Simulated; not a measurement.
# Ir2O8Mn3, PBE +U: a self-consistent calculation at fixed positions

Program: an electronic-structure code (development build), plane waves with its own PAW datasets. The cell is a known structure type with other elements put in, at an estimated volume. It was generated, and needn't be a real material.

## Input

Lengths are in Å, energies in eV and positions fractional. Keys for the starting density, mixing and convergence are left out.

```yaml
crystal:
  lattice:
    - [4.89196839, 2.84334622, 0.0]
    - [4.89196839, -2.84334622, 0.0]
    - [1.14458466, 0.0, -4.82311239]
  atoms:
    - { symbol: Ir, position: [0.2803, 0.2803, 0.5693] }
    - { symbol: Ir, position: [0.7197, 0.7197, 0.4307] }
    - { symbol: O, position: [0.346, 0.8916, 0.6335] }
    - { symbol: O, position: [0.1084, 0.654, 0.3665] }
    - { symbol: O, position: [0.654, 0.1084, 0.3665] }
    - { symbol: O, position: [0.8916, 0.346, 0.6335] }
    - { symbol: O, position: [0.1021, 0.1021, 0.1366] }
    - { symbol: O, position: [0.8979, 0.8979, 0.8634] }
    - { symbol: O, position: [0.3964, 0.3964, 0.8887] }
    - { symbol: O, position: [0.6036, 0.6036, 0.1113] }
    - { symbol: Mn, position: [0.2589, 0.7411, 0.0] }
    - { symbol: Mn, position: [0.7411, 0.2589, 0.0] }
    - { symbol: Mn, position: [0.0, 0.0, 0.5] }
kpoints:
  mp_grid: { grid: [4, 4, 4], shift: [0.0, 0.0, 0.5] }
magnetization:
  spin_polarized: true
scf:
  occupations: { method: fermi_dirac }
hamiltonian:
  pseudopotentials: { kind: paw }
  xc: pbe
  hubbard:
    projectors: all-electron-ortho-atomic
    sites:
      - { species: Ir, l: d, u_eff: 1.71 }
      - { species: Mn, l: d, u_eff: 5.92 }
basis:
  ecutwfc: 420
```

## Result

- Free energy: -40086.1029 eV per cell, -3083.5464 eV per atom (its zero depends on the PAW datasets)
- Energy extrapolated to zero smearing: -40086.0369 eV per cell
- Valence electrons: 127
- k-points at the start of the run: 20
- Spin: collinear
- Total spin moment of the cell: about 11.0 μB

Electrons near each atom are the smooth valence density's integral over a sphere (radii in Å: Ir 1.40, O 0.95, Mn 1.40). The spheres may overlap, only waves up to 11 Å⁻¹ are summed, and the values aren't ionic charges. The spin moments are the program's own, from other spheres that don't overlap.

| Atom | Electrons | Spin moment, μB |
|---|---|---|
| Ir 1 | 16.28 | 0.05 |
| Ir 2 | 16.28 | 0.05 |
| O 3 | 5.84 | -0.09 |
| O 4 | 5.84 | -0.09 |
| O 5 | 5.84 | -0.09 |
| O 6 | 5.84 | -0.09 |
| O 7 | 5.74 | -0.13 |
| O 8 | 5.74 | -0.13 |
| O 9 | 5.71 | -0.10 |
| O 10 | 5.71 | -0.10 |
| Mn 11 | 15.68 | 3.24 |
| Mn 12 | 15.68 | 3.24 |
| Mn 13 | 15.85 | 3.24 |

Long-wave Fourier components of the smooth valence density, as its integral over the cell times exp(-iG·r), in electrons:

| h k l | d, Å | Re | Im |
|---|---|---|---|
| 0 1 0 | 4.882 | 8.40 | 0.00 |
| 1 0 0 | 4.882 | 8.40 | 0.00 |
| 0 0 1 | 4.823 | -10.7 | 0.00 |
| 1 1 0 | 4.760 | 20.2 | 0.00 |
| 1 1 1 | 3.863 | 32.0 | 0.00 |
| 0 1 1 | 3.654 | -0.49 | 0.00 |
| 1 0 1 | 3.654 | -0.49 | 0.00 |
| 0 1 -1 | 3.244 | -19.7 | 0.00 |
| 1 0 -1 | 3.244 | -19.7 | 0.00 |
| 1 1 -1 | 3.054 | 31.6 | 0.00 |
| 1 -1 0 | 2.843 | 9.89 | 0.00 |
| 2 1 0 | 2.771 | 17.3 | 0.00 |
| 1 2 0 | 2.771 | 17.3 | 0.00 |
| 1 2 1 | 2.644 | -23.3 | 0.00 |

This state isn't known to be the ground state.
